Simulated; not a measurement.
# Br4Te4S4, r2SCAN: a self-consistent calculation at fixed positions

Program: an electronic-structure code (development build), plane waves with its own PAW datasets. The cell is a known structure type with other elements put in, at an estimated volume. It was generated, and needn't be a real material.

## Input

Lengths are in Å, energies in eV and positions fractional. Keys for the starting density, mixing and convergence are left out.

```yaml
crystal:
  lattice:
    - [6.989605, 0.0, 0.0]
    - [-1.122265, 6.868304, 0.0]
    - [0.0, 0.0, 7.100391]
  atoms:
    - { symbol: Br, position: [0.0847, 0.2872, 0.116] }
    - { symbol: Br, position: [0.9153, 0.2128, 0.616] }
    - { symbol: Br, position: [0.9153, 0.7128, 0.884] }
    - { symbol: Br, position: [0.0847, 0.7872, 0.384] }
    - { symbol: Te, position: [0.3177, 0.2106, 0.4647] }
    - { symbol: Te, position: [0.6823, 0.2894, 0.9647] }
    - { symbol: Te, position: [0.6823, 0.7894, 0.5353] }
    - { symbol: Te, position: [0.3177, 0.7106, 0.0353] }
    - { symbol: S, position: [0.5543, 0.0083, 0.2396] }
    - { symbol: S, position: [0.4457, 0.4917, 0.7396] }
    - { symbol: S, position: [0.4457, 0.9917, 0.7604] }
    - { symbol: S, position: [0.5543, 0.5083, 0.2604] }
kpoints:
  mp_grid: { grid: [3, 3, 3], shift: [0.0, 0.5, 0.5] }
magnetization:
  spin_polarized: false
scf:
  occupations: { method: fermi_dirac }
  lower_state_search: "off"
hamiltonian:
  pseudopotentials: { kind: paw }
  xc: r2scan
basis:
  ecutwfc: 500
```

## Result

- Free energy: -42772.6701 eV per cell, -3564.3892 eV per atom (its zero depends on the PAW datasets)
- Energy extrapolated to zero smearing: -42772.5665 eV per cell
- Valence electrons: 116
- k-points at the start of the run: 10
- Spin: not polarised

Electrons near each atom are the smooth valence density's integral over a sphere (radii in Å: Br 1.40, Te 1.40, S 1.32). The spheres may overlap, only waves up to 11 Å⁻¹ are summed, and the values aren't ionic charges.

| Atom | Electrons |
|---|---|
| Br 1 | 6.00 |
| Br 2 | 6.00 |
| Br 3 | 6.00 |
| Br 4 | 6.00 |
| Te 5 | 13.73 |
| Te 6 | 13.73 |
| Te 7 | 13.73 |
| Te 8 | 13.73 |
| S 9 | 5.10 |
| S 10 | 5.10 |
| S 11 | 5.10 |
| S 12 | 5.10 |

Long-wave Fourier components of the smooth valence density, as its integral over the cell times exp(-iG·r), in electrons:

| h k l | d, Å | Re | Im |
|---|---|---|---|
| 1 0 0 | 6.898 | -21.8 | 0.00 |
| 1 0 1 | 4.948 | -11.0 | 0.00 |
| 1 0 -1 | 4.948 | 11.0 | 0.00 |
| 0 1 1 | 4.937 | -14.3 | 0.00 |
| 0 1 -1 | 4.937 | -14.3 | 0.00 |
| 1 -1 1 | 4.255 | -32.6 | 0.00 |
| 1 -1 -1 | 4.255 | -32.6 | 0.00 |
| 1 1 1 | 3.811 | 32.9 | 0.00 |
| 1 1 -1 | 3.811 | 32.9 | 0.00 |
| 0 0 2 | 3.550 | 26.6 | 0.00 |
| 2 0 0 | 3.449 | -10.2 | 0.00 |
| 0 2 0 | 3.434 | -36.2 | 0.00 |
| 1 -2 0 | 3.293 | 6.92 | 0.00 |
| 1 0 2 | 3.157 | -2.91 | 0.00 |

This state isn't known to be the ground state.
